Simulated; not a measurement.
# As4Cu2Ho2, PBE: a self-consistent calculation at fixed positions

Program: an electronic-structure code (development build), plane waves with its own PAW datasets. The cell matches entry 1531901 of the Crystallography Open Database, at 1.014 times its volume per atom.

## Input

Lengths are in Å, energies in eV and positions fractional. Keys for the starting density, mixing and convergence are left out.

```yaml
crystal:
  lattice:
    - [3.89187006, 0.0, 0.0]
    - [0.0, 3.89187006, 0.0]
    - [0.0, 0.0, 9.87233017]
  atoms:
    - { symbol: As, position: [0.75, 0.25, 0.0] }
    - { symbol: As, position: [0.25, 0.75, 0.0] }
    - { symbol: As, position: [0.25, 0.25, 0.66203] }
    - { symbol: As, position: [0.75, 0.75, 0.33797] }
    - { symbol: Cu, position: [0.75, 0.25, 0.5], spin: 1.0 }
    - { symbol: Cu, position: [0.25, 0.75, 0.5], spin: -1.0 }
    - { symbol: Ho, position: [0.25, 0.25, 0.23719], spin: 4.0 }
    - { symbol: Ho, position: [0.75, 0.75, 0.76281], spin: -4.0 }
kpoints:
  mp_grid: { grid: [5, 5, 2], shift: [0.0, 0.0, 0.0] }
magnetization:
  spin_polarized: true
scf:
  occupations: { method: fermi_dirac }
hamiltonian:
  pseudopotentials: { kind: paw }
  xc: pbe
basis:
  ecutwfc: 420
```

## Result

- Free energy: -55319.5866 eV per cell, -6914.9483 eV per atom (its zero depends on the PAW datasets)
- Energy extrapolated to zero smearing: -55319.4812 eV per cell
- Valence electrons: 140
- k-points at the start of the run: 26 (the crystal's symmetry wasn't imposed)
- Spin: collinear
- Total spin moment of the cell: about 0.0 μB

Electrons near each atom are the smooth valence density's integral over a sphere (radii in Å: As 1.40, Cu 1.40, Ho 1.40). The spheres may overlap, only waves up to 11 Å⁻¹ are summed, and the values aren't ionic charges. The spin moments are the program's own, from other spheres that don't overlap.

| Atom | Electrons | Spin moment, μB |
|---|---|---|
| As 1 | 14.04 | 0.00 |
| As 2 | 14.04 | 0.00 |
| As 3 | 14.31 | 0.00 |
| As 4 | 14.31 | 0.00 |
| Cu 5 | 18.67 | 0.00 |
| Cu 6 | 18.67 | 0.00 |
| Ho 7 | 18.88 | 3.68 |
| Ho 8 | 18.88 | -3.68 |

Long-wave Fourier components of the smooth valence density, as its integral over the cell times exp(-iG·r), in electrons:

| h k l | d, Å | Re | Im |
|---|---|---|---|
| 0 0 1 | 9.872 | -20.1 | 0.00 |
| 0 0 2 | 4.936 | 13.8 | 0.00 |
| 0 1 1 | 3.621 | -10.9 | 0.00 |
| 0 1 -1 | 3.621 | 10.9 | 0.00 |
| 1 0 1 | 3.621 | -11.0 | 0.00 |
| 1 0 -1 | 3.621 | 10.9 | 0.00 |
| 0 0 3 | 3.291 | 5.25 | 0.00 |
| 0 1 2 | 3.056 | -22.6 | 0.00 |
| 0 1 -2 | 3.056 | 22.6 | 0.00 |
| 1 0 2 | 3.056 | -22.6 | 0.00 |
| 1 0 -2 | 3.056 | 22.6 | 0.00 |
| 1 1 0 | 2.752 | 2.68 | 0.00 |
| 1 -1 0 | 2.752 | -2.68 | 0.00 |
| 1 1 1 | 2.651 | -1.26 | 0.00 |

This state isn't known to be the ground state. An open f shell has many self-consistent states, and a run often ends in a higher one.
